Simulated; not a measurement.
# Na2Sc2O4, r2SCAN: a self-consistent calculation at fixed positions

Program: an electronic-structure code (development build), plane waves with its own PAW datasets. The cell is strained, with displaced atoms. It was generated, and needn't be a real material.

## Input

Lengths are in Å, energies in eV and positions fractional. Keys for the starting density, mixing and convergence are left out.

```yaml
crystal:
  lattice:
    - [4.854034, 2.676056, 0.127958]
    - [-1.616041, 2.672642, -0.004421]
    - [0.112397, -1.725611, 5.589965]
  atoms:
    - { symbol: Na, position: [0.243557, 0.743538, 0.520152] }
    - { symbol: Na, position: [0.761781, 0.224665, 0.475837] }
    - { symbol: Sc, position: [0.99467, 0.937039, 0.988157] }
    - { symbol: Sc, position: [0.502645, 0.483904, 0.004985] }
    - { symbol: O, position: [0.120809, 0.387584, 0.798375] }
    - { symbol: O, position: [0.632797, 0.908518, 0.808779] }
    - { symbol: O, position: [0.39881, 0.12046, 0.235937] }
    - { symbol: O, position: [0.882642, 0.578527, 0.192193] }
kpoints:
  mp_grid: { grid: [3, 6, 3], shift: [0.0, 0.5, 0.0] }
magnetization:
  spin_polarized: false
scf:
  occupations: { method: methfessel_paxton, width: 0.0415 }
  lower_state_search: "off"
hamiltonian:
  pseudopotentials: { kind: paw }
  xc: r2scan
basis:
  ecutwfc: 500
```

## Result

- Free energy: -9546.5333 eV per cell, -1193.3167 eV per atom (its zero depends on the PAW datasets)
- Energy extrapolated to zero smearing: -9546.5333 eV per cell
- Valence electrons: 64
- k-points at the start of the run: 27
- Spin: not polarised

Electrons near each atom are the smooth valence density's integral over a sphere (radii in Å: Na 1.40, Sc 1.40, O 0.95). The spheres may overlap, only waves up to 11 Å⁻¹ are summed, and the values aren't ionic charges.

| Atom | Electrons |
|---|---|
| Na 1 | 8.41 |
| Na 2 | 8.43 |
| Sc 3 | 10.16 |
| Sc 4 | 9.92 |
| O 5 | 5.77 |
| O 6 | 5.74 |
| O 7 | 5.69 |
| O 8 | 5.76 |

Long-wave Fourier components of the smooth valence density, as the integral over the cell of the density times exp(-iG·r), in electrons:

| h k l | d, Å | Re | Im |
|---|---|---|---|
| 0 0 1 | 5.605 | 8.30 | -0.12 |
| 1 0 0 | 5.501 | 0.82 | 1.17 |
| 1 0 -1 | 4.181 | -2.00 | 0.05 |
| 1 0 1 | 3.712 | 2.06 | 3.36 |
| 0 1 -1 | 3.007 | 0.59 | 1.05 |
| 0 1 0 | 3.005 | -0.01 | 0.40 |
| 0 0 2 | 2.802 | 9.83 | 2.61 |
| 2 0 0 | 2.751 | 0.37 | 0.43 |
| 1 -1 0 | 2.719 | -4.90 | -0.99 |
| 1 -1 1 | 2.646 | 6.95 | -1.79 |
| 1 1 -1 | 2.631 | -4.59 | 1.68 |
| 1 0 -2 | 2.626 | 3.70 | 0.94 |
| 2 0 -1 | 2.594 | 7.86 | 0.23 |
| 1 1 0 | 2.563 | 6.85 | 4.55 |

This state isn't known to be the ground state.
